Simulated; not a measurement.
# In2C2Mg, r2SCAN: a self-consistent calculation at fixed positions

Program: an electronic-structure code (development build), plane waves with its own PAW datasets. The cell is a known structure type with other elements put in, then strained and with its atoms displaced. It was generated, and needn't be a real material.

## Input

Lengths are in Å, energies in eV and positions fractional. Keys for the starting density, mixing and convergence are left out.

```yaml
crystal:
  lattice:
    - [3.727014, 0.018431, -0.050068]
    - [-1.847545, 3.253548, 0.024245]
    - [-0.086243, -0.001569, 6.367538]
  atoms:
    - { symbol: In, position: [0.286644, 0.671059, 0.383957] }
    - { symbol: In, position: [0.732167, 0.352869, 0.660929] }
    - { symbol: C, position: [0.330919, 0.703854, 0.69174] }
    - { symbol: C, position: [0.689418, 0.340247, 0.269519] }
    - { symbol: Mg, position: [0.941025, 0.088322, 0.024932] }
kpoints:
  mp_grid: { grid: [6, 6, 3], shift: [0.0, 0.0, 0.0] }
magnetization:
  spin_polarized: false
scf:
  occupations: { method: fermi_dirac, width: 0.0122 }
  lower_state_search: "off"
hamiltonian:
  pseudopotentials: { kind: paw }
  xc: r2scan
basis:
  ecutwfc: 500
```

## Result

- Free energy: -13646.8438 eV per cell, -2729.3688 eV per atom (its zero depends on the PAW datasets)
- Energy extrapolated to zero smearing: -13646.8438 eV per cell
- Valence electrons: 44
- k-points at the start of the run: 56
- Spin: not polarised

Electrons near each atom are the smooth valence density's integral over a sphere (radii in Å: In 1.40, C 1.06, Mg 1.40). The spheres may overlap, only waves up to 11 Å⁻¹ are summed, and the values aren't ionic charges.

| Atom | Electrons |
|---|---|
| In 1 | 12.13 |
| In 2 | 12.01 |
| C 3 | 3.97 |
| C 4 | 3.71 |
| Mg 5 | 8.79 |

Long-wave Fourier components of the smooth valence density, as its integral over the cell times exp(-iG·r), in electrons:

| h k l | d, Å | Re | Im |
|---|---|---|---|
| 0 0 1 | 6.366 | -7.24 | 0.36 |
| 0 1 0 | 3.263 | -4.82 | -2.87 |
| 1 0 0 | 3.249 | 1.63 | 2.96 |
| 1 -1 0 | 3.222 | -10.9 | 5.40 |
| 0 0 2 | 3.183 | -0.34 | -2.64 |
| 1 0 -1 | 2.922 | 15.0 | 5.33 |
| 0 1 -1 | 2.904 | 6.65 | -4.21 |
| 0 1 1 | 2.903 | 15.7 | -7.68 |
| 1 -1 -1 | 2.902 | 6.88 | 5.85 |
| 1 0 1 | 2.867 | 2.23 | 3.61 |
| 1 -1 1 | 2.848 | 16.4 | 2.46 |
| 1 0 -2 | 2.301 | -3.32 | 0.78 |
| 1 -1 -2 | 2.291 | 11.3 | 8.34 |
| 0 1 -2 | 2.279 | 16.0 | 0.73 |

This state isn't known to be the ground state.
